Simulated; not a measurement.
# Rb2GdF6Li, PBE +U: a self-consistent calculation at fixed positions

Program: an electronic-structure code (development build), plane waves with its own PAW datasets. The cell is a known structure type with other elements put in, at an estimated volume. It was generated, and needn't be a real material.

## Input

Lengths are in Å, energies in eV and positions fractional. Keys for the starting density, mixing and convergence are left out.

```yaml
crystal:
  lattice:
    - [0.0, 4.37545874, 4.37545874]
    - [4.37545874, 0.0, 4.37545874]
    - [4.37545874, 4.37545874, 0.0]
  atoms:
    - { symbol: Rb, position: [0.25, 0.25, 0.25] }
    - { symbol: Rb, position: [0.75, 0.75, 0.75] }
    - { symbol: Gd, position: [0.0, 0.0, 0.0] }
    - { symbol: F, position: [0.7658, 0.2342, 0.2342] }
    - { symbol: F, position: [0.2342, 0.7658, 0.2342] }
    - { symbol: F, position: [0.2342, 0.7658, 0.7658] }
    - { symbol: F, position: [0.7658, 0.2342, 0.7658] }
    - { symbol: F, position: [0.2342, 0.2342, 0.7658] }
    - { symbol: F, position: [0.7658, 0.7658, 0.2342] }
    - { symbol: Li, position: [0.5, 0.5, 0.5] }
kpoints:
  mp_grid: { grid: [4, 4, 4], shift: [0.0, 0.0, 0.0] }
magnetization:
  spin_polarized: true
scf:
  occupations: { method: fermi_dirac }
hamiltonian:
  pseudopotentials: { kind: paw }
  xc: pbe
  hubbard:
    projectors: all-electron-ortho-atomic
    sites: [{ species: Gd, l: f, u: 7.1, j: 0.57 }]
basis:
  ecutwfc: 420
```

## Result

- Free energy: -20935.9952 eV per cell, -2093.5995 eV per atom (its zero depends on the PAW datasets)
- Energy extrapolated to zero smearing: -20935.9952 eV per cell
- Valence electrons: 81
- k-points at the start of the run: 8
- Spin: collinear
- Total spin moment of the cell: about 7.0 μB

Electrons near each atom are the smooth valence density's integral over a sphere (radii in Å: Rb 1.40, Gd 1.40, F 0.96, Li 1.40). The spheres may overlap, only waves up to 11 Å⁻¹ are summed, and the values aren't ionic charges. The spin moments are the program's own, from other spheres that don't overlap.

| Atom | Electrons | Spin moment, μB |
|---|---|---|
| Rb 1 | 7.45 | 0.00 |
| Rb 2 | 7.45 | 0.00 |
| Gd 3 | 16.55 | 6.71 |
| F 4 | 6.76 | 0.00 |
| F 5 | 6.76 | 0.00 |
| F 6 | 6.76 | 0.00 |
| F 7 | 6.76 | 0.00 |
| F 8 | 6.76 | 0.00 |
| F 9 | 6.76 | 0.00 |
| Li 10 | 2.45 | 0.00 |

Eigenvalues of the Hubbard occupation matrices (spin up; spin down):

- Gd 3 4f: 1.00 1.00 1.00 1.00 1.00 1.00 1.00; 0.00 0.01 0.01 0.01 0.02 0.02 0.02

Long-wave Fourier components of the smooth valence density, as its integral over the cell times exp(-iG·r), in electrons:

| h k l | d, Å | Re | Im |
|---|---|---|---|
| 0 0 1 | 5.052 | 15.9 | 0.00 |
| 0 1 0 | 5.052 | 15.9 | 0.00 |
| 1 0 0 | 5.052 | 15.9 | 0.00 |
| 1 1 1 | 5.052 | 15.9 | 0.00 |
| 0 1 1 | 4.375 | 16.6 | 0.00 |
| 1 0 1 | 4.375 | 16.6 | 0.00 |
| 1 1 0 | 4.375 | 16.6 | 0.00 |
| 0 1 -1 | 3.094 | 10.5 | 0.00 |
| 1 0 -1 | 3.094 | 10.5 | 0.00 |
| 1 1 2 | 3.094 | 10.5 | 0.00 |
| 1 -1 0 | 3.094 | 10.5 | 0.00 |
| 1 2 1 | 3.094 | 10.5 | 0.00 |
| 2 1 1 | 3.094 | 10.5 | 0.00 |
| 0 1 2 | 2.639 | 6.67 | 0.00 |

This state isn't known to be the ground state.
